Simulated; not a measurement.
# Pb2Ni3S2, r2SCAN +U: a self-consistent calculation at fixed positions

Program: an electronic-structure code (development build), plane waves with its own PAW datasets. The cell is strained, with displaced atoms. It was generated, and needn't be a real material.

## Input

Lengths are in Å, energies in eV and positions fractional. Keys for the starting density, mixing and convergence are left out.

```yaml
crystal:
  lattice:
    - [2.727321, -1.540226, -4.503132]
    - [0.036356, 3.134793, -4.500078]
    - [2.74317, 1.591356, 4.49476]
  atoms:
    - { symbol: Pb, position: [0.056805, 0.038447, 0.044879] }
    - { symbol: Pb, position: [0.524501, 0.473846, 0.481154] }
    - { symbol: Ni, position: [0.45827, 0.004188, 0.486667] }
    - { symbol: Ni, position: [0.964966, 0.565198, 0.570863] }
    - { symbol: Ni, position: [0.965048, 0.012543, 0.465918] }
    - { symbol: S, position: [0.32703, 0.236276, 0.821435] }
    - { symbol: S, position: [0.693131, 0.709811, 0.099866] }
kpoints:
  mp_grid: { grid: [4, 4, 4], shift: [0.5, 0.5, 0.0] }
magnetization:
  spin_polarized: false
scf:
  occupations: { method: fermi_dirac }
  lower_state_search: "off"
hamiltonian:
  pseudopotentials: { kind: paw }
  xc: r2scan
  hubbard:
    projectors: all-electron-ortho-atomic
    sites: [{ species: Ni, l: d, u_eff: 2.85 }]
basis:
  ecutwfc: 500
```

## Result

- Free energy: -43185.6864 eV per cell, -6169.3838 eV per atom (its zero depends on the PAW datasets)
- Energy extrapolated to zero smearing: -43185.6451 eV per cell
- Valence electrons: 94
- k-points at the start of the run: 32
- Spin: not polarised

Electrons near each atom are the smooth valence density's integral over a sphere (radii in Å: Pb 1.40, Ni 1.38, S 1.32). The spheres may overlap, only waves up to 11 Å⁻¹ are summed, and the values aren't ionic charges.

| Atom | Electrons |
|---|---|
| Pb 1 | 12.12 |
| Pb 2 | 12.14 |
| Ni 3 | 18.52 |
| Ni 4 | 17.83 |
| Ni 5 | 17.93 |
| S 6 | 5.83 |
| S 7 | 5.38 |

Eigenvalues of the Hubbard occupation matrices (for one spin):

- Ni 3 3d: 0.77 0.91 0.94 0.94 0.95
- Ni 4 3d: 0.76 0.91 0.93 0.96 0.96
- Ni 5 3d: 0.75 0.91 0.93 0.96 0.96

Long-wave Fourier components of the smooth valence density, as its integral over the cell times exp(-iG·r), in electrons:

| h k l | d, Å | Re | Im |
|---|---|---|---|
| 1 1 -1 | 4.499 | 13.1 | 5.72 |
| 0 0 1 | 4.491 | -40.5 | -0.60 |
| 0 1 0 | 4.439 | 16.1 | 0.43 |
| 1 0 0 | 4.433 | 11.7 | 1.02 |
| 1 1 0 | 3.899 | -3.97 | -4.40 |
| 1 0 -1 | 3.856 | -0.59 | -7.76 |
| 0 1 -1 | 3.847 | -1.79 | 7.86 |
| 1 1 -2 | 2.751 | 5.46 | -16.0 |
| 2 1 -1 | 2.742 | 2.69 | -8.06 |
| 1 2 -1 | 2.742 | 3.93 | 2.56 |
| 0 1 1 | 2.741 | -2.28 | -12.5 |
| 1 0 1 | 2.735 | 1.71 | -2.02 |
| 1 -1 0 | 2.697 | 6.22 | -11.3 |
| 2 2 -1 | 2.352 | -37.8 | -10.0 |

This state isn't known to be the ground state.
